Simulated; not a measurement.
# Eu2Au2Ge2Na2N2O6, PBE: a self-consistent calculation at fixed positions

Program: an electronic-structure code (development build), plane waves with its own PAW datasets. The cell is a stack of two films. It was generated, and needn't be a real material.

## Input

Lengths are in Å, energies in eV and positions fractional. Keys for the starting density, mixing and convergence are left out.

```yaml
crystal:
  lattice:
    - [4.893859, 0.027417, 0.006471]
    - [2.478651, 5.720883, 0.015599]
    - [0.014082, 0.023255, 11.093967]
  atoms:
    - { symbol: Eu, position: [0.031137, 0.062127, 0.359295] }
    - { symbol: Eu, position: [0.193262, 0.686505, 0.098523] }
    - { symbol: Au, position: [0.285138, 0.458389, 0.364325] }
    - { symbol: Au, position: [0.484409, 0.071707, 0.170438] }
    - { symbol: Ge, position: [0.888426, 0.282947, 0.106901] }
    - { symbol: Ge, position: [0.694202, 0.64246, 0.283604] }
    - { symbol: Na, position: [0.613036, 0.274712, 0.898381] }
    - { symbol: Na, position: [0.30602, 0.891198, 0.655465] }
    - { symbol: "N", position: [0.683985, 0.154539, 0.556315] }
    - { symbol: "N", position: [0.981366, 0.581405, 0.776843] }
    - { symbol: O, position: [0.595583, 0.104948, 0.662802] }
    - { symbol: O, position: [0.919415, 0.161896, 0.558905] }
    - { symbol: O, position: [0.143574, 0.010637, 0.886316] }
    - { symbol: O, position: [0.071421, 0.608912, 0.663616] }
    - { symbol: O, position: [0.760222, 0.568518, 0.781201] }
    - { symbol: O, position: [0.107949, 0.529681, 0.899417] }
kpoints:
  mp_grid: { grid: [4, 3, 2], shift: [0.5, 0.5, 0.5] }
magnetization:
  spin_polarized: false
scf:
  occupations: { method: fermi_dirac }
  lower_state_search: "off"
hamiltonian:
  pseudopotentials: { kind: paw }
  xc: pbe
basis:
  ecutwfc: 420
```

## Result

- Free energy: -59546.0875 eV per cell, -3721.6305 eV per atom (its zero depends on the PAW datasets)
- Energy extrapolated to zero smearing: -59545.1741 eV per cell
- Valence electrons: 164
- k-points at the start of the run: 12
- Spin: not polarised

Electrons near each atom are the smooth valence density's integral over a sphere (radii in Å: Eu 1.40, Au 1.40, Ge 1.40, Na 1.40, N 1.02, O 0.95). The spheres may overlap, only waves up to 11 Å⁻¹ are summed, and the values aren't ionic charges.

| Atom | Electrons |
|---|---|
| Eu 1 | 14.75 |
| Eu 2 | 14.64 |
| Au 3 | 17.72 |
| Au 4 | 17.77 |
| Ge 5 | 12.71 |
| Ge 6 | 12.77 |
| Na 7 | 8.32 |
| Na 8 | 8.31 |
| N 9 | 6.09 |
| N 10 | 6.42 |
| O 11 | 5.79 |
| O 12 | 6.19 |
| O 13 | 5.32 |
| O 14 | 5.72 |
| O 15 | 6.28 |
| O 16 | 5.63 |

Long-wave Fourier components of the smooth valence density, as its integral over the cell times exp(-iG·r), in electrons:

| h k l | d, Å | Re | Im |
|---|---|---|---|
| 0 0 1 | 11.094 | 4.68 | -29.1 |
| 0 1 0 | 5.707 | -1.96 | -12.4 |
| 0 0 2 | 5.547 | -22.9 | -5.56 |
| 0 1 1 | 5.084 | -11.5 | 1.06 |
| 0 1 -1 | 5.066 | -0.86 | 1.45 |
| 1 1 0 | 4.516 | 9.03 | 6.71 |
| 1 0 0 | 4.480 | 9.85 | -9.46 |
| 1 1 1 | 4.189 | -4.67 | -0.07 |
| 1 1 -1 | 4.177 | 0.17 | -1.35 |
| 1 0 1 | 4.155 | -7.04 | 7.89 |
| 1 0 -1 | 4.153 | 5.03 | -4.77 |
| 0 1 2 | 3.986 | 7.98 | -36.9 |
| 0 1 -2 | 3.969 | 0.92 | 7.10 |
| 0 0 3 | 3.698 | 8.10 | -5.19 |

This state isn't known to be the ground state.
